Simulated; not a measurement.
# Pb2Se2O6, PBE: a self-consistent calculation at fixed positions

Program: an electronic-structure code (development build), plane waves with its own PAW datasets. The cell is strained, with displaced atoms. It was generated, and needn't be a real material.

## Input

Lengths are in Å, energies in eV and positions fractional. Keys for the starting density, mixing and convergence are left out.

```yaml
crystal:
  lattice:
    - [4.624463, -0.007094, -0.003028]
    - [-0.008608, 5.607988, -0.010531]
    - [-1.92719, -0.009196, 6.469273]
  atoms:
    - { symbol: Pb, position: [0.639415, 0.244884, 0.301961] }
    - { symbol: Pb, position: [0.358511, 0.75396, 0.695584] }
    - { symbol: Se, position: [0.08499, 0.752611, 0.161513] }
    - { symbol: Se, position: [0.916229, 0.24167, 0.83581] }
    - { symbol: O, position: [0.706611, 0.752303, 0.122895] }
    - { symbol: O, position: [0.297694, 0.247609, 0.870654] }
    - { symbol: O, position: [0.197905, 0.508577, 0.336395] }
    - { symbol: O, position: [0.806374, 0.012854, 0.661056] }
    - { symbol: O, position: [0.812203, 0.488387, 0.660819] }
    - { symbol: O, position: [0.194555, 0.982888, 0.335432] }
kpoints:
  mp_grid: { grid: [4, 3, 3], shift: [0.5, 0.0, 0.0] }
magnetization:
  spin_polarized: false
scf:
  occupations: { method: fermi_dirac }
  lower_state_search: "off"
hamiltonian:
  pseudopotentials: { kind: paw }
  xc: pbe
basis:
  ecutwfc: 420
```

## Result

- Free energy: -38150.9158 eV per cell, -3815.0916 eV per atom (its zero depends on the PAW datasets)
- Energy extrapolated to zero smearing: -38150.9158 eV per cell
- Valence electrons: 96
- k-points at the start of the run: 18
- Spin: not polarised

Electrons near each atom are the smooth valence density's integral over a sphere (radii in Å: Pb 1.40, Se 1.40, O 0.95). The spheres may overlap, only waves up to 11 Å⁻¹ are summed, and the values aren't ionic charges.

| Atom | Electrons |
|---|---|
| Pb 1 | 11.71 |
| Pb 2 | 11.71 |
| Se 3 | 16.53 |
| Se 4 | 16.45 |
| O 5 | 5.70 |
| O 6 | 5.68 |
| O 7 | 5.64 |
| O 8 | 5.71 |
| O 9 | 5.63 |
| O 10 | 5.71 |

Long-wave Fourier components of the smooth valence density, as its integral over the cell times exp(-iG·r), in electrons:

| h k l | d, Å | Re | Im |
|---|---|---|---|
| 0 0 1 | 6.468 | 3.27 | 0.11 |
| 0 1 0 | 5.608 | 1.69 | 0.06 |
| 1 0 0 | 4.431 | 13.8 | -0.26 |
| 1 0 -1 | 4.269 | 15.7 | -0.30 |
| 0 1 -1 | 4.245 | -11.5 | -0.13 |
| 0 1 1 | 4.229 | 12.4 | 0.52 |
| 1 -1 0 | 3.484 | -16.7 | 0.20 |
| 1 1 0 | 3.470 | 17.1 | 0.53 |
| 1 -1 -1 | 3.399 | 30.9 | -0.48 |
| 1 1 -1 | 3.395 | -30.1 | 0.28 |
| 1 0 1 | 3.248 | 1.54 | 0.38 |
| 0 0 2 | 3.234 | -31.2 | -0.54 |
| 1 0 -2 | 3.063 | -10.5 | 0.97 |
| 1 -1 1 | 2.816 | -17.0 | 0.04 |

This state isn't known to be the ground state.
